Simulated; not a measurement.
# Rh6Cr6As6, PBE: a self-consistent calculation at fixed positions

Program: an electronic-structure code (development build), plane waves with its own PAW datasets. The cell is strained, with displaced atoms. It was generated, and needn't be a real material.

## Input

Lengths are in Å, energies in eV and positions fractional. Keys for the starting density, mixing and convergence are left out.

```yaml
crystal:
  lattice:
    - [6.148639, 0.12586, -0.076875]
    - [-2.965322, 5.290228, -0.052074]
    - [-0.089543, -0.121736, 7.695167]
  atoms:
    - { symbol: Rh, position: [0.278624, 0.00069, 0.040606] }
    - { symbol: Rh, position: [0.218499, 0.979212, 0.533086] }
    - { symbol: Rh, position: [0.76312, 0.787212, 0.013442] }
    - { symbol: Rh, position: [0.74047, 0.795572, 0.477824] }
    - { symbol: Rh, position: [0.018315, 0.204427, 0.99863] }
    - { symbol: Rh, position: [0.037704, 0.236942, 0.510608] }
    - { symbol: Cr, position: [0.559055, 0.975309, 0.244642] }
    - { symbol: Cr, position: [0.60924, 0.01213, 0.721361] }
    - { symbol: Cr, position: [0.350089, 0.400466, 0.289094] }
    - { symbol: Cr, position: [0.444464, 0.428782, 0.760112] }
    - { symbol: Cr, position: [0.051554, 0.625727, 0.285204] }
    - { symbol: Cr, position: [0.956105, 0.547438, 0.772287] }
    - { symbol: As, position: [0.971962, 0.974768, 0.269424] }
    - { symbol: As, position: [0.997045, 0.939426, 0.728648] }
    - { symbol: As, position: [0.340035, 0.643233, 0.970801] }
    - { symbol: As, position: [0.319578, 0.658146, 0.508731] }
    - { symbol: As, position: [0.706275, 0.343743, 0.971683] }
    - { symbol: As, position: [0.675626, 0.378177, 0.524111] }
kpoints:
  mp_grid: { grid: [4, 4, 3], shift: [0.5, 0.5, 0.0] }
magnetization:
  spin_polarized: false
scf:
  occupations: { method: fermi_dirac }
  lower_state_search: "off"
hamiltonian:
  pseudopotentials: { kind: paw }
  xc: pbe
basis:
  ecutwfc: 420
```

## Result

- Free energy: -87812.4633 eV per cell, -4878.4702 eV per atom (its zero depends on the PAW datasets)
- Energy extrapolated to zero smearing: -87812.0301 eV per cell
- Valence electrons: 276
- k-points at the start of the run: 24
- Spin: not polarised

Electrons near each atom are the smooth valence density's integral over a sphere (radii in Å: Rh 1.40, Cr 1.40, As 1.40). The spheres may overlap, only waves up to 11 Å⁻¹ are summed, and the values aren't ionic charges.

| Atom | Electrons |
|---|---|
| Rh 1 | 16.58 |
| Rh 2 | 17.33 |
| Rh 3 | 16.87 |
| Rh 4 | 17.23 |
| Rh 5 | 16.81 |
| Rh 6 | 17.06 |
| Cr 7 | 13.39 |
| Cr 8 | 13.39 |
| Cr 9 | 13.47 |
| Cr 10 | 13.50 |
| Cr 11 | 13.48 |
| Cr 12 | 13.86 |
| As 13 | 15.42 |
| As 14 | 15.45 |
| As 15 | 14.59 |
| As 16 | 15.02 |
| As 17 | 14.61 |
| As 18 | 14.44 |

Long-wave Fourier components of the smooth valence density, as its integral over the cell times exp(-iG·r), in electrons:

| h k l | d, Å | Re | Im |
|---|---|---|---|
| 0 0 1 | 7.690 | -9.14 | 5.18 |
| 1 0 0 | 5.422 | 17.1 | -3.23 |
| 0 1 0 | 5.348 | 18.0 | 10.4 |
| 1 -1 0 | 5.237 | 20.5 | 5.70 |
| 1 0 -1 | 4.510 | 7.95 | 7.86 |
| 0 1 -1 | 4.458 | -7.09 | 6.64 |
| 1 0 1 | 4.357 | -15.1 | 2.81 |
| 1 -1 -1 | 4.337 | -15.3 | 3.37 |
| 0 1 1 | 4.326 | 7.85 | -14.7 |
| 1 -1 1 | 4.321 | 3.71 | -3.96 |
| 0 0 2 | 3.845 | 33.2 | 1.32 |
| 1 0 -2 | 3.192 | 1.84 | -5.03 |
| 0 1 -2 | 3.170 | 1.29 | 21.6 |
| 1 1 0 | 3.139 | 16.1 | 0.03 |

This state isn't known to be the ground state.
